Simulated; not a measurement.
# In2Te4K2, LDA: a self-consistent calculation at fixed positions

Program: an electronic-structure code (development build), plane waves with its own PAW datasets. The cell is a known structure type with other elements put in, at an estimated volume, with no exact symmetry. It was generated, and needn't be a real material.

## Input

Lengths are in Å, energies in eV and positions fractional. Keys for the starting density, mixing and convergence are left out.

```yaml
crystal:
  lattice:
    - [-4.31793377, 4.34614416, 3.58451703]
    - [4.44484784, -4.29655109, 3.67366113]
    - [4.37905744, 4.35767476, -3.52734042]
  atoms:
    - { symbol: In, position: [0.776235, 0.261368, 0.501941] }
    - { symbol: In, position: [0.244068, 0.764414, 0.494265] }
    - { symbol: Te, position: [0.689516, 0.161155, 0.833869] }
    - { symbol: Te, position: [0.188745, 0.327022, 0.513307] }
    - { symbol: Te, position: [0.320547, 0.84891, 0.142191] }
    - { symbol: Te, position: [0.804768, 0.66711, 0.496295] }
    - { symbol: K, position: [0.262863, 0.293273, 0.008681] }
    - { symbol: K, position: [0.751655, 0.7548, 0.035263] }
kpoints:
  mp_grid: { grid: [3, 3, 3], shift: [0.0, 0.0, 0.5] }
magnetization:
  spin_polarized: false
scf:
  occupations: { method: gaussian, width: 0.0976 }
  lower_state_search: "off"
hamiltonian:
  pseudopotentials: { kind: paw }
  xc: lda
basis:
  ecutwfc: 420
```

## Result

- Free energy: -41220.7563 eV per cell, -5152.5945 eV per atom (its zero depends on the PAW datasets)
- Energy extrapolated to zero smearing: -41220.7563 eV per cell
- Valence electrons: 108
- k-points at the start of the run: 14
- Spin: not polarised

Electrons near each atom are the smooth valence density's integral over a sphere (radii in Å: In 1.40, Te 1.40, K 1.40). The spheres may overlap, only waves up to 11 Å⁻¹ are summed, and the values aren't ionic charges.

| Atom | Electrons |
|---|---|
| In 1 | 11.49 |
| In 2 | 11.40 |
| Te 3 | 14.14 |
| Te 4 | 14.13 |
| Te 5 | 14.11 |
| Te 6 | 14.12 |
| K 7 | 7.82 |
| K 8 | 7.82 |

Long-wave Fourier components of the smooth valence density, as the integral over the cell of the density times exp(-iG·r), in electrons:

| h k l | d, Å | Re | Im |
|---|---|---|---|
| 0 0 1 | 6.237 | -19.5 | -0.32 |
| 1 -1 0 | 6.153 | -16.6 | 1.23 |
| 0 1 0 | 5.698 | 0.49 | -0.47 |
| 1 0 0 | 5.609 | 0.48 | 0.42 |
| 0 1 -1 | 5.537 | -1.89 | 1.75 |
| 1 0 -1 | 5.512 | -0.11 | -2.12 |
| 1 -1 -1 | 4.410 | 7.29 | 3.53 |
| 1 -1 1 | 4.351 | -1.80 | -0.68 |
| 1 1 -1 | 3.627 | 15.1 | 1.86 |
| 0 1 1 | 3.527 | 32.5 | 0.93 |
| 1 0 1 | 3.490 | -29.0 | -0.83 |
| 1 -2 0 | 3.479 | -39.7 | -0.91 |
| 1 -2 1 | 3.427 | 23.7 | -0.61 |
| 1 0 -2 | 3.421 | 28.8 | -3.62 |

This state isn't known to be the ground state.
